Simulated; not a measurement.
# K4Cd3Cl, r2SCAN: a self-consistent calculation at fixed positions

Program: an electronic-structure code (development build), plane waves with its own PAW datasets. The cell is a known structure type with other elements put in, then strained and with its atoms displaced. It was generated, and needn't be a real material.

## Input

Lengths are in Å, energies in eV and positions fractional. Keys for the starting density, mixing and convergence are left out.

```yaml
crystal:
  lattice:
    - [6.588136, -0.056895, -0.033196]
    - [-0.056895, 6.557225, 0.030236]
    - [-0.033196, 0.030236, 6.563521]
  atoms:
    - { symbol: K, position: [0.982625, 0.949201, 0.969634] }
    - { symbol: K, position: [0.450135, 0.499725, 0.991699] }
    - { symbol: K, position: [0.463416, 0.96857, 0.492961] }
    - { symbol: K, position: [0.962768, 0.48276, 0.506752] }
    - { symbol: Cd, position: [0.999499, 0.50934, 0.981941] }
    - { symbol: Cd, position: [0.996895, 0.990837, 0.495422] }
    - { symbol: Cd, position: [0.50129, 0.978207, 0.982336] }
    - { symbol: Cl, position: [0.510142, 0.502741, 0.537635] }
kpoints:
  mp_grid: { grid: [3, 3, 3], shift: [0.0, 0.5, 0.5] }
magnetization:
  spin_polarized: false
scf:
  occupations: { method: gaussian, width: 0.012 }
  lower_state_search: "off"
hamiltonian:
  pseudopotentials: { kind: paw }
  xc: r2scan
basis:
  ecutwfc: 500
```

## Result

- Free energy: -32059.5534 eV per cell, -4007.4442 eV per atom (its zero depends on the PAW datasets)
- Energy extrapolated to zero smearing: -32059.5532 eV per cell
- Valence electrons: 103
- k-points at the start of the run: 14
- Spin: not polarised

Electrons near each atom are the smooth valence density's integral over a sphere (radii in Å: K 1.40, Cd 1.40, Cl 1.28). The spheres may overlap, only waves up to 11 Å⁻¹ are summed, and the values aren't ionic charges.

| Atom | Electrons |
|---|---|
| K 1 | 7.91 |
| K 2 | 7.87 |
| K 3 | 7.86 |
| K 4 | 7.86 |
| Cd 5 | 18.74 |
| Cd 6 | 18.72 |
| Cd 7 | 18.71 |
| Cl 8 | 6.21 |

Long-wave Fourier components of the smooth valence density, as its integral over the cell times exp(-iG·r), in electrons:

| h k l | d, Å | Re | Im |
|---|---|---|---|
| 1 0 0 | 6.587 | 12.4 | -0.53 |
| 0 0 1 | 6.563 | 11.9 | 6.87 |
| 0 1 0 | 6.556 | 11.4 | 7.79 |
| 1 -1 0 | 4.688 | -11.5 | 0.09 |
| 1 0 -1 | 4.673 | -11.0 | -1.65 |
| 0 1 1 | 4.660 | -12.5 | 2.11 |
| 1 0 1 | 4.626 | -11.4 | -2.08 |
| 0 1 -1 | 4.617 | -11.2 | 5.17 |
| 1 1 0 | 4.607 | -11.0 | -0.56 |
| 1 -1 -1 | 3.839 | -27.1 | 5.01 |
| 1 -1 1 | 3.790 | -26.8 | 2.28 |
| 1 1 -1 | 3.772 | -27.7 | 8.28 |
| 1 1 1 | 3.770 | -28.4 | 5.40 |
| 2 0 0 | 3.294 | 66.3 | 9.06 |

This state isn't known to be the ground state.
